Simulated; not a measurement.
# PdHf2, r2SCANh: a self-consistent calculation at fixed positions

Program: an electronic-structure code (development build), plane waves with its own PAW datasets. The cell matches entry 1522586 of the Crystallography Open Database, at 0.970 times its volume per atom.

## Input

Lengths are in Å, energies in eV and positions fractional. Keys for the starting density, mixing and convergence are left out.

```yaml
crystal:
  lattice:
    - [-1.60884928, 1.60884928, 5.47384862]
    - [1.60884928, -1.60884928, 5.47384862]
    - [1.60884928, 1.60884928, -5.47384862]
  atoms:
    - { symbol: Pd, position: [0.0, 0.0, 0.0], spin: 1.0 }
    - { symbol: Hf, position: [0.33, 0.33, 0.0] }
    - { symbol: Hf, position: [0.67, 0.67, 0.0] }
kpoints:
  mp_grid: { grid: [4, 4, 5], shift: [0, 0, 0] }
magnetization:
  spin_polarized: true
scf:
  occupations: { method: fermi_dirac }
hamiltonian:
  pseudopotentials: { kind: paw }
  xc: r2scanh
basis:
  ecutwfc: 500
```

## Result

The hybrid ran on the mesh above. Its free energy and density were then corrected to a 6×6×8 mesh, by adding the change that an r2SCAN run showed between the two meshes.

- Free energy: -38449.0115 eV per cell, -12816.3372 eV per atom (its zero depends on the PAW datasets)
- Valence electrons: 70
- k-points at the start of the run: 27
- Spin: collinear, with every site's spin moment under 0.01 μB

Electrons near each atom are the smooth valence density's integral over a sphere (radii in Å: Pd 1.40, Hf 1.40). The spheres may overlap, only waves up to 11 Å⁻¹ are summed, and the values aren't ionic charges.

| Atom | Electrons |
|---|---|
| Pd 1 | 17.39 |
| Hf 2 | 24.11 |
| Hf 3 | 24.11 |

Long-wave Fourier components of the smooth valence density, as its integral over the cell times exp(-iG·r), in electrons:

| h k l | d, Å | Re | Im |
|---|---|---|---|
| 1 1 -1 | 5.474 | -8.68 | 0.00 |
| 0 1 0 | 3.087 | -5.05 | 0.00 |
| 0 1 -1 | 3.087 | -5.05 | 0.00 |
| 1 0 0 | 3.087 | -5.05 | 0.00 |
| 1 0 -1 | 3.087 | -5.05 | 0.00 |
| 2 2 -2 | 2.737 | -2.95 | 0.00 |
| 1 2 -1 | 2.413 | 38.8 | 0.00 |
| 1 2 -2 | 2.413 | 38.8 | 0.00 |
| 2 1 -1 | 2.413 | 38.8 | 0.00 |
| 2 1 -2 | 2.413 | 38.8 | 0.00 |
| 1 -1 0 | 2.275 | 36.5 | 0.00 |
| 0 0 1 | 2.275 | 36.6 | 0.00 |
| 0 2 -1 | 2.101 | -5.74 | 0.00 |
| 1 1 0 | 2.101 | -5.74 | 0.00 |

This state isn't known to be the ground state.
